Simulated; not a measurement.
# Ba2WO6Fe, PBE: a self-consistent calculation at fixed positions

Program: an electronic-structure code (development build), plane waves with its own PAW datasets. The cell is a slab in vacuum. It was generated, and needn't be a real material.

## Input

Lengths are in Å, energies in eV and positions fractional. Keys for the starting density, mixing and convergence are left out.

```yaml
crystal:
  lattice:
    - [5.725023, 0.0, 0.0]
    - [2.849767, 4.951802, 0.0]
    - [0.0, 0.0, 20.65695531]
  atoms:
    - { symbol: Ba, position: [0.317169, 0.287865, 0.41455681] }
    - { symbol: Ba, position: [0.944961, 0.980926, 0.5295017] }
    - { symbol: W, position: [0.285609, 0.310131, 0.58851632] }
    - { symbol: O, position: [0.769309, 0.291582, 0.41148368] }
    - { symbol: O, position: [0.282998, 0.790989, 0.41937156] }
    - { symbol: O, position: [0.450947, 0.985467, 0.53991292] }
    - { symbol: O, position: [0.996696, 0.454926, 0.5325676] }
    - { symbol: O, position: [0.467342, 0.46704, 0.52288994] }
    - { symbol: O, position: [0.793575, 0.818037, 0.41301583] }
    - { symbol: Fe, position: [0.625179, 0.626877, 0.47446311] }
kpoints:
  mp_grid: { grid: [4, 4, 1], shift: [0.5, 0.0, 0.0] }
magnetization:
  spin_polarized: false
scf:
  occupations: { method: fermi_dirac }
  lower_state_search: "off"
hamiltonian:
  pseudopotentials: { kind: paw }
  xc: pbe
efield:
  axis: 3
  dipole_correction: true
basis:
  ecutwfc: 420
```

## Result

- Free energy: -30164.2197 eV per cell, -3016.4220 eV per atom (its zero depends on the PAW datasets)
- Energy extrapolated to zero smearing: -30164.0088 eV per cell
- Valence electrons: 86
- k-points at the start of the run: 8
- Spin: not polarised

Electrons near each atom are the smooth valence density's integral over a sphere (radii in Å: Ba 1.40, W 1.40, O 0.95, Fe 1.40). The spheres may overlap, only waves up to 11 Å⁻¹ are summed, and the values aren't ionic charges.

| Atom | Electrons |
|---|---|
| Ba 1 | 7.36 |
| Ba 2 | 7.38 |
| W 3 | 12.66 |
| O 4 | 5.40 |
| O 5 | 5.41 |
| O 6 | 5.63 |
| O 7 | 5.68 |
| O 8 | 5.61 |
| O 9 | 5.38 |
| Fe 10 | 15.75 |

Long-wave Fourier components of the smooth valence density, as its integral over the cell times exp(-iG·r), in electrons:

| h k l | d, Å | Re | Im |
|---|---|---|---|
| 0 0 1 | 20.657 | -78.1 | -4.13 |
| 0 0 2 | 10.329 | 57.6 | 6.70 |
| 0 0 3 | 6.886 | -31.6 | -6.50 |
| 0 0 4 | 5.164 | 8.21 | 3.26 |
| 1 0 0 | 4.962 | -12.7 | -1.43 |
| 0 1 0 | 4.952 | -11.6 | -2.46 |
| 1 1 0 | 4.951 | -7.54 | -3.73 |
| 1 0 1 | 4.825 | 19.4 | 1.17 |
| 1 0 -1 | 4.825 | 4.73 | -1.14 |
| 0 1 1 | 4.815 | 17.3 | 0.45 |
| 0 1 -1 | 4.815 | 4.75 | 1.00 |
| 1 1 1 | 4.815 | 2.42 | -0.67 |
| 1 1 -1 | 4.815 | 9.80 | 10.4 |
| 1 0 2 | 4.473 | -22.6 | 1.23 |

This state isn't known to be the ground state.
